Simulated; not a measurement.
# BTiO3, r2SCANh: a self-consistent calculation at fixed positions

Program: an electronic-structure code (development build), plane waves with its own PAW datasets. The cell is a known structure type with other elements put in, at an estimated volume. It was generated, and needn't be a real material.

## Input

Lengths are in Å, energies in eV and positions fractional. Keys for the starting density, mixing and convergence are left out.

```yaml
crystal:
  lattice:
    - [3.46339416, 0.0, 0.0]
    - [0.0, 3.46339416, 0.0]
    - [0.0, 0.0, 3.46339416]
  atoms:
    - { symbol: B, position: [0.0, 0.0, 0.0], spin: 0.0 }
    - { symbol: Ti, position: [0.5, 0.5, 0.5], spin: 1.0 }
    - { symbol: O, position: [0.0, 0.5, 0.5], spin: 0.0 }
    - { symbol: O, position: [0.5, 0.0, 0.5], spin: 0.0 }
    - { symbol: O, position: [0.5, 0.5, 0.0], spin: 0.0 }
kpoints:
  mp_grid: { grid: [5, 5, 5], shift: [0, 0, 0] }
magnetization:
  spin_polarized: true
scf:
  occupations: { method: fermi_dirac, width: 0.0314 }
hamiltonian:
  pseudopotentials: { kind: paw }
  xc: r2scanh
basis:
  ecutwfc: 500
```

## Result

- Free energy: -4358.5792 eV per cell, -871.7158 eV per atom (its zero depends on the PAW datasets)
- Energy extrapolated to zero smearing: -4358.5776 eV per cell
- Valence electrons: 33
- k-points at the start of the run: 10
- Spin: collinear
- Total spin moment of the cell: about -0.5 μB

Electrons near each atom are the smooth valence density's integral over a sphere (radii in Å: B 1.15, Ti 1.40, O 0.95). The spheres may overlap, only waves up to 11 Å⁻¹ are summed, and the values aren't ionic charges. The spin moments are the program's own, from other spheres that don't overlap.

| Atom | Electrons | Spin moment, μB |
|---|---|---|
| B 1 | 1.84 | 0.03 |
| Ti 2 | 15.21 | 0.03 |
| O 3 | 5.93 | -0.18 |
| O 4 | 5.93 | -0.18 |
| O 5 | 5.93 | -0.18 |

Long-wave Fourier components of the smooth valence density, as its integral over the cell times exp(-iG·r), in electrons:

| h k l | d, Å | Re | Im |
|---|---|---|---|
| 0 0 1 | 3.463 | -11.5 | 0.00 |
| 0 1 0 | 3.463 | -11.5 | 0.00 |
| 1 0 0 | 3.463 | -11.5 | 0.00 |
| 0 1 1 | 2.449 | 2.86 | 0.00 |
| 0 1 -1 | 2.449 | 2.86 | 0.00 |
| 1 0 1 | 2.449 | 2.86 | 0.00 |
| 1 0 -1 | 2.449 | 2.86 | 0.00 |
| 1 1 0 | 2.449 | 2.86 | 0.00 |
| 1 -1 0 | 2.449 | 2.86 | 0.00 |
| 1 1 1 | 2.000 | 4.75 | 0.00 |
| 1 1 -1 | 2.000 | 4.75 | 0.00 |
| 1 -1 1 | 2.000 | 4.75 | 0.00 |
| 1 -1 -1 | 2.000 | 4.75 | 0.00 |
| 0 0 2 | 1.732 | 11.5 | 0.00 |

This state isn't known to be the ground state. A hybrid can settle in a wrong state on a partly filled d or f shell, so these values are doubtful.
